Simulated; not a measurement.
# SnMnF6, r2SCAN: a self-consistent calculation at fixed positions

Program: an electronic-structure code (development build), plane waves with its own PAW datasets. The cell matches entry 1537431 of the Crystallography Open Database, at 0.989 times its volume per atom.

## Input

Lengths are in Å, energies in eV and positions fractional. Keys for the starting density, mixing and convergence are left out.

```yaml
crystal:
  lattice:
    - [2.694693, 4.667339, 0.0]
    - [-2.694693, 4.667339, 0.0]
    - [0.0, -3.111559, 4.694046]
  atoms:
    - { symbol: Sn, position: [0.0, 0.0, 0.0] }
    - { symbol: Mn, position: [0.5, 0.5, 0.5] }
    - { symbol: F, position: [0.421, 0.809, 0.249] }
    - { symbol: F, position: [0.019, 0.421, 0.249] }
    - { symbol: F, position: [0.809, 0.019, 0.249] }
    - { symbol: F, position: [0.579, 0.191, 0.751] }
    - { symbol: F, position: [0.981, 0.579, 0.751] }
    - { symbol: F, position: [0.191, 0.981, 0.751] }
kpoints:
  mp_grid: { grid: [4, 4, 4], shift: [0.0, 0.0, 0.0] }
magnetization:
  spin_polarized: true
  magnetic_field: -182.31
scf:
  occupations: { method: methfessel_paxton, width: 0.0357 }
hamiltonian:
  pseudopotentials: { kind: paw }
  xc: r2scan
basis:
  ecutwfc: 500
```

## Result

- Free energy: -14804.2568 eV per cell, -1850.5321 eV per atom (its zero depends on the PAW datasets)
- Energy extrapolated to zero smearing: -14804.2568 eV per cell
- Valence electrons: 71
- k-points at the start of the run: 14
- Spin: collinear
- Total spin moment of the cell: about -5.0 μB

Electrons near each atom are the smooth valence density's integral over a sphere (radii in Å: Sn 1.40, Mn 1.40, F 0.96). The spheres may overlap, only waves up to 11 Å⁻¹ are summed, and the values aren't ionic charges. The spin moments are the program's own, from other spheres that don't overlap.

| Atom | Electrons | Spin moment, μB |
|---|---|---|
| Sn 1 | 12.43 | 0.00 |
| Mn 2 | 13.30 | -4.56 |
| F 3 | 6.70 | -0.01 |
| F 4 | 6.70 | -0.01 |
| F 5 | 6.70 | -0.01 |
| F 6 | 6.70 | -0.01 |
| F 7 | 6.70 | -0.01 |
| F 8 | 6.70 | -0.01 |

Long-wave Fourier components of the smooth valence density, as its integral over the cell times exp(-iG·r), in electrons:

| h k l | d, Å | Re | Im |
|---|---|---|---|
| 0 0 1 | 4.694 | -1.55 | 0.00 |
| 1 1 -1 | 4.430 | 4.20 | 0.00 |
| 0 1 0 | 4.430 | 4.20 | 0.00 |
| 1 0 0 | 4.430 | 4.20 | 0.00 |
| 1 1 0 | 3.890 | 16.8 | 0.00 |
| 0 1 -1 | 3.890 | 16.8 | 0.00 |
| 1 0 -1 | 3.890 | 16.8 | 0.00 |
| 0 1 1 | 2.811 | 21.0 | 0.00 |
| 1 0 1 | 2.811 | 21.0 | 0.00 |
| 1 1 -2 | 2.811 | 21.0 | 0.00 |
| 1 2 -1 | 2.695 | 3.22 | 0.00 |
| 2 1 -1 | 2.695 | 3.22 | 0.00 |
| 1 -1 0 | 2.695 | 3.22 | 0.00 |
| 1 1 1 | 2.411 | -7.00 | 0.00 |

This state isn't known to be the ground state.
